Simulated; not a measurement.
# Bi2Te2S, PBE: a self-consistent calculation at fixed positions

Program: an electronic-structure code (development build), plane waves with its own PAW datasets. The cell is a crystal's, with a point defect. It was generated, and needn't be a real material.

## Input

Lengths are in Å, energies in eV and positions fractional. Keys for the starting density, mixing and convergence are left out.

```yaml
crystal:
  lattice:
    - [0.824963, -4.007338, -0.065556]
    - [0.928282, -1.947309, -3.821761]
    - [9.3615, 4.173506, -0.122692]
  atoms:
    - { symbol: Bi, position: [0.780877, 0.61099, 0.180948] }
    - { symbol: Te, position: [0.211922, 0.394116, 0.833178] }
    - { symbol: Te, position: [0.563296, 0.194796, 0.36454] }
    - { symbol: Bi, position: [0.424245, 0.784418, 0.632344] }
    - { symbol: S, position: [0.998461, 0.013953, 0.002975] }
kpoints:
  mp_grid: { grid: [5, 5, 2], shift: [0.0, 0.0, 0.0] }
magnetization:
  spin_polarized: false
scf:
  occupations: { method: fermi_dirac }
  lower_state_search: "off"
hamiltonian:
  pseudopotentials: { kind: paw }
  xc: pbe
basis:
  ecutwfc: 420
```

## Result

- Free energy: -39655.4662 eV per cell, -7931.0932 eV per atom (its zero depends on the PAW datasets)
- Energy extrapolated to zero smearing: -39655.4571 eV per cell
- Valence electrons: 68
- k-points at the start of the run: 26
- Spin: not polarised

Electrons near each atom are the smooth valence density's integral over a sphere (radii in Å: Bi 1.40, Te 1.40, S 1.32). The spheres may overlap, only waves up to 11 Å⁻¹ are summed, and the values aren't ionic charges.

| Atom | Electrons |
|---|---|
| Bi 1 | 12.65 |
| Te 2 | 13.93 |
| Te 3 | 14.10 |
| Bi 4 | 12.68 |
| S 5 | 5.17 |

Long-wave Fourier components of the smooth valence density, as its integral over the cell times exp(-iG·r), in electrons:

| h k l | d, Å | Re | Im |
|---|---|---|---|
| 0 0 1 | 9.898 | -0.38 | -0.72 |
| 0 0 2 | 4.949 | -12.1 | 3.52 |
| 0 1 0 | 3.779 | -6.65 | -2.01 |
| 0 1 1 | 3.722 | -11.0 | -2.80 |
| 1 1 0 | 3.620 | -9.37 | 2.32 |
| 1 1 -1 | 3.550 | -9.43 | -0.95 |
| 1 0 -1 | 3.549 | -6.02 | -3.12 |
| 1 0 0 | 3.443 | -10.2 | -1.38 |
| 0 1 -1 | 3.365 | -4.20 | 1.78 |
| 0 0 3 | 3.299 | 0.05 | 1.54 |
| 1 1 1 | 3.268 | -2.07 | -0.10 |
| 0 1 2 | 3.249 | 37.6 | -0.59 |
| 1 0 -2 | 3.248 | -4.32 | 0.34 |
| 1 1 -2 | 3.119 | 37.0 | 2.97 |

This state isn't known to be the ground state.
